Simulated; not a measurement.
# PdCoO2Mn2Pt6, a composed functional: a self-consistent calculation at fixed positions

Program: an electronic-structure code (development build), plane waves with its own PAW datasets. The cell is a stack of two films. It was generated, and needn't be a real material.

## Input

Lengths are in Å, energies in eV and positions fractional. Keys for the starting density, mixing and convergence are left out.

```yaml
crystal:
  lattice:
    - [5.163515, 0.038089, -0.079378]
    - [-0.310066, 3.401719, 0.047743]
    - [-0.159147, 0.129094, 10.650944]
  atoms:
    - { symbol: Pd, position: [0.939456, 0.708649, 0.167402] }
    - { symbol: Co, position: [0.45281, 0.984338, 0.046032] }
    - { symbol: O, position: [0.267056, 0.843574, 0.199063] }
    - { symbol: O, position: [0.616419, 0.543415, 0.146626] }
    - { symbol: Mn, position: [0.831362, 0.694161, 0.525012] }
    - { symbol: Mn, position: [0.807877, 0.666807, 0.862061] }
    - { symbol: Pt, position: [0.333265, 0.170173, 0.518396] }
    - { symbol: Pt, position: [0.32426, 0.200006, 0.868197] }
    - { symbol: Pt, position: [0.830563, 0.192472, 0.345006] }
    - { symbol: Pt, position: [0.833434, 0.188938, 0.692538] }
    - { symbol: Pt, position: [0.323257, 0.673894, 0.345168] }
    - { symbol: Pt, position: [0.31046, 0.684853, 0.689675] }
kpoints:
  mp_grid: { grid: [4, 5, 2], shift: [0.5, 0.0, 0.0] }
magnetization:
  spin_polarized: false
scf:
  occupations: { method: fermi_dirac }
  lower_state_search: "off"
hamiltonian:
  pseudopotentials: { kind: paw }
  xc: { exchange: r2scan, correlation: pbe }
basis:
  ecutwfc: 500
```

## Result

- Free energy: -96253.1312 eV per cell, -8021.0943 eV per atom (its zero depends on the PAW datasets)
- Energy extrapolated to zero smearing: -96252.8664 eV per cell
- Valence electrons: 185
- k-points at the start of the run: 20
- Spin: not polarised

Electrons near each atom are the smooth valence density's integral over a sphere (radii in Å: Pd 1.40, Co 1.39, O 0.95, Mn 1.40, Pt 1.40). The spheres may overlap, only waves up to 11 Å⁻¹ are summed, and the values aren't ionic charges.

| Atom | Electrons |
|---|---|
| Pd 1 | 18.53 |
| Co 2 | 16.93 |
| O 3 | 6.14 |
| O 4 | 5.76 |
| Mn 5 | 14.41 |
| Mn 6 | 14.09 |
| Pt 7 | 17.19 |
| Pt 8 | 17.16 |
| Pt 9 | 16.94 |
| Pt 10 | 17.05 |
| Pt 11 | 17.75 |
| Pt 12 | 17.16 |

Long-wave Fourier components of the smooth valence density, as its integral over the cell times exp(-iG·r), in electrons:

| h k l | d, Å | Re | Im |
|---|---|---|---|
| 0 0 1 | 10.645 | -12.5 | 1.68 |
| 0 0 2 | 5.322 | -10.6 | -1.83 |
| 1 0 0 | 5.144 | -5.58 | -4.58 |
| 1 0 -1 | 4.683 | -12.9 | 4.41 |
| 1 0 1 | 4.582 | -8.46 | -3.97 |
| 1 0 -2 | 3.752 | -21.6 | -2.51 |
| 1 0 2 | 3.648 | -15.4 | -6.52 |
| 0 0 3 | 3.548 | -7.47 | -2.95 |
| 0 1 0 | 3.403 | 6.67 | 15.8 |
| 0 1 1 | 3.265 | 22.4 | 7.46 |
| 0 1 -1 | 3.218 | -8.43 | 8.32 |
| 1 0 -3 | 2.960 | -13.0 | -15.3 |
| 1 -1 0 | 2.953 | -11.7 | -17.3 |
| 0 1 2 | 2.900 | 29.8 | -11.8 |

This state isn't known to be the ground state.
